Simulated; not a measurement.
# Cu8Cl8O4, PBE: a self-consistent calculation at fixed positions

Program: an electronic-structure code (development build), plane waves with its own PAW datasets. The cell is a slab in vacuum. It was generated, and needn't be a real material.

## Input

Lengths are in Å, energies in eV and positions fractional. Keys for the starting density, mixing and convergence are left out.

```yaml
crystal:
  lattice:
    - [6.319801, 0.0, 0.0]
    - [-2.165462, -5.80857, 0.0]
    - [0.0, 0.0, 18.372563]
  atoms:
    - { symbol: Cu, position: [0.339404, 0.648695, 0.077487] }
    - { symbol: Cu, position: [0.929342, 0.096589, 0.34781] }
    - { symbol: Cu, position: [0.616454, 0.871836, 0.208682] }
    - { symbol: Cu, position: [0.226829, 0.297121, 0.495911] }
    - { symbol: Cu, position: [0.826383, 0.081046, 0.072135] }
    - { symbol: Cu, position: [0.325113, 0.5679, 0.354513] }
    - { symbol: Cu, position: [0.903305, 0.635021, 0.075298] }
    - { symbol: Cu, position: [0.398214, 0.027643, 0.344004] }
    - { symbol: Cl, position: [0.199175, 0.611675, 0.199093] }
    - { symbol: Cl, position: [0.763756, 0.113589, 0.476549] }
    - { symbol: Cl, position: [0.115716, 0.973244, 0.043908] }
    - { symbol: Cl, position: [0.659452, 0.441674, 0.305739] }
    - { symbol: Cl, position: [0.014198, 0.077503, 0.221024] }
    - { symbol: Cl, position: [0.544038, 0.532669, 0.508427] }
    - { symbol: Cl, position: [0.583161, 0.294298, 0.131422] }
    - { symbol: Cl, position: [0.105328, 0.736197, 0.395831] }
    - { symbol: O, position: [0.651879, 0.792322, 0.111605] }
    - { symbol: O, position: [0.189994, 0.282749, 0.385853] }
    - { symbol: O, position: [0.057327, 0.399713, 0.052803] }
    - { symbol: O, position: [0.572661, 0.889391, 0.305012] }
kpoints:
  mp_grid: { grid: [3, 3, 1], shift: [0.0, 0.5, 0.0] }
magnetization:
  spin_polarized: false
scf:
  occupations: { method: fermi_dirac }
  lower_state_search: "off"
hamiltonian:
  pseudopotentials: { kind: paw }
  xc: pbe
basis:
  ecutwfc: 420
```

## Result

- Free energy: -63901.8033 eV per cell, -3195.0902 eV per atom (its zero depends on the PAW datasets)
- Energy extrapolated to zero smearing: -63901.4708 eV per cell
- Valence electrons: 232
- k-points at the start of the run: 5
- Spin: not polarised

Electrons near each atom are the smooth valence density's integral over a sphere (radii in Å: Cu 1.40, Cl 1.28, O 0.95). The spheres may overlap, only waves up to 11 Å⁻¹ are summed, and the values aren't ionic charges.

| Atom | Electrons |
|---|---|
| Cu 1 | 18.48 |
| Cu 2 | 18.57 |
| Cu 3 | 18.92 |
| Cu 4 | 18.45 |
| Cu 5 | 18.65 |
| Cu 6 | 18.86 |
| Cu 7 | 18.45 |
| Cu 8 | 18.70 |
| Cl 9 | 6.15 |
| Cl 10 | 6.07 |
| Cl 11 | 6.27 |
| Cl 12 | 6.09 |
| Cl 13 | 6.16 |
| Cl 14 | 6.25 |
| Cl 15 | 6.11 |
| Cl 16 | 6.25 |
| O 17 | 5.63 |
| O 18 | 5.67 |
| O 19 | 5.50 |
| O 20 | 5.65 |

Long-wave Fourier components of the smooth valence density, as the integral over the cell of the density times exp(-iG·r), in electrons:

| h k l | d, Å | Re | Im |
|---|---|---|---|
| 0 0 1 | 18.373 | 0.33 | -137 |
| 0 0 2 | 9.186 | 21.9 | -5.03 |
| 0 0 3 | 6.124 | 24.1 | -70.8 |
| 1 0 0 | 5.922 | -1.23 | -11.7 |
| 0 1 0 | 5.809 | 13.3 | 6.33 |
| 1 0 1 | 5.636 | 17.2 | 45.7 |
| 1 0 -1 | 5.636 | 17.0 | 25.0 |
| 0 1 1 | 5.538 | 13.6 | 18.5 |
| 0 1 -1 | 5.538 | -17.4 | 59.9 |
| 1 -1 0 | 5.140 | 8.54 | 66.2 |
| 1 0 2 | 4.977 | 61.0 | -21.8 |
| 1 0 -2 | 4.977 | -7.65 | -6.34 |
| 1 -1 1 | 4.950 | 19.8 | 3.15 |
| 1 -1 -1 | 4.950 | -64.9 | -8.20 |

This state isn't known to be the ground state.
